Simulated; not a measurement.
# Os4Se8, r2SCAN: a self-consistent calculation at fixed positions

Program: an electronic-structure code (development build), plane waves with its own PAW datasets. The cell is a known structure type with other elements put in, at an estimated volume. It was generated, and needn't be a real material.

## Input

Lengths are in Å, energies in eV and positions fractional. Keys for the starting density, mixing and convergence are left out.

```yaml
crystal:
  lattice:
    - [6.018348, 0.0, 0.0]
    - [0.0, 6.018348, 0.0]
    - [0.0, 0.0, 6.018348]
  atoms:
    - { symbol: Os, position: [0.0, 0.0, 0.0] }
    - { symbol: Os, position: [0.5, 0.0, 0.5] }
    - { symbol: Os, position: [0.5, 0.5, 0.0] }
    - { symbol: Os, position: [0.0, 0.5, 0.5] }
    - { symbol: Se, position: [0.384, 0.384, 0.384] }
    - { symbol: Se, position: [0.116, 0.616, 0.884] }
    - { symbol: Se, position: [0.884, 0.116, 0.616] }
    - { symbol: Se, position: [0.616, 0.884, 0.116] }
    - { symbol: Se, position: [0.616, 0.616, 0.616] }
    - { symbol: Se, position: [0.884, 0.384, 0.116] }
    - { symbol: Se, position: [0.116, 0.884, 0.384] }
    - { symbol: Se, position: [0.384, 0.116, 0.884] }
kpoints:
  mp_grid: { grid: [3, 3, 3], shift: [0.5, 0.5, 0.5] }
magnetization:
  spin_polarized: false
scf:
  occupations: { method: gaussian, width: 0.1388 }
  lower_state_search: "off"
hamiltonian:
  pseudopotentials: { kind: paw }
  xc: r2scan
basis:
  ecutwfc: 500
```

## Result

- Free energy: -89418.5193 eV per cell, -7451.5433 eV per atom (its zero depends on the PAW datasets)
- Energy extrapolated to zero smearing: -89418.5193 eV per cell
- Valence electrons: 192
- k-points at the start of the run: 4
- Spin: not polarised

Electrons near each atom are the smooth valence density's integral over a sphere (radii in Å: Os 1.40, Se 1.40). The spheres may overlap, only waves up to 11 Å⁻¹ are summed, and the values aren't ionic charges.

| Atom | Electrons |
|---|---|
| Os 1 | 15.04 |
| Os 2 | 15.04 |
| Os 3 | 15.04 |
| Os 4 | 15.04 |
| Se 5 | 15.30 |
| Se 6 | 15.30 |
| Se 7 | 15.30 |
| Se 8 | 15.30 |
| Se 9 | 15.30 |
| Se 10 | 15.30 |
| Se 11 | 15.30 |
| Se 12 | 15.30 |

Long-wave Fourier components of the smooth valence density, as the integral over the cell of the density times exp(-iG·r), in electrons:

| h k l | d, Å | Re | Im |
|---|---|---|---|
| 1 1 1 | 3.475 | 2.64 | 0.00 |
| 1 1 -1 | 3.475 | 2.64 | 0.00 |
| 1 -1 1 | 3.475 | 2.64 | 0.00 |
| 1 -1 -1 | 3.475 | 2.64 | 0.00 |
| 0 0 2 | 3.009 | 46.4 | 0.00 |
| 0 2 0 | 3.009 | 46.4 | 0.00 |
| 2 0 0 | 3.009 | 46.4 | 0.00 |
| 0 2 1 | 2.692 | 53.1 | 0.00 |
| 0 2 -1 | 2.692 | -53.1 | 0.00 |
| 1 0 2 | 2.692 | 53.1 | 0.00 |
| 1 0 -2 | 2.692 | -53.1 | 0.00 |
| 2 1 0 | 2.692 | 53.1 | 0.00 |
| 2 -1 0 | 2.692 | -53.1 | 0.00 |
| 1 1 2 | 2.457 | -37.1 | 0.00 |

This state isn't known to be the ground state.
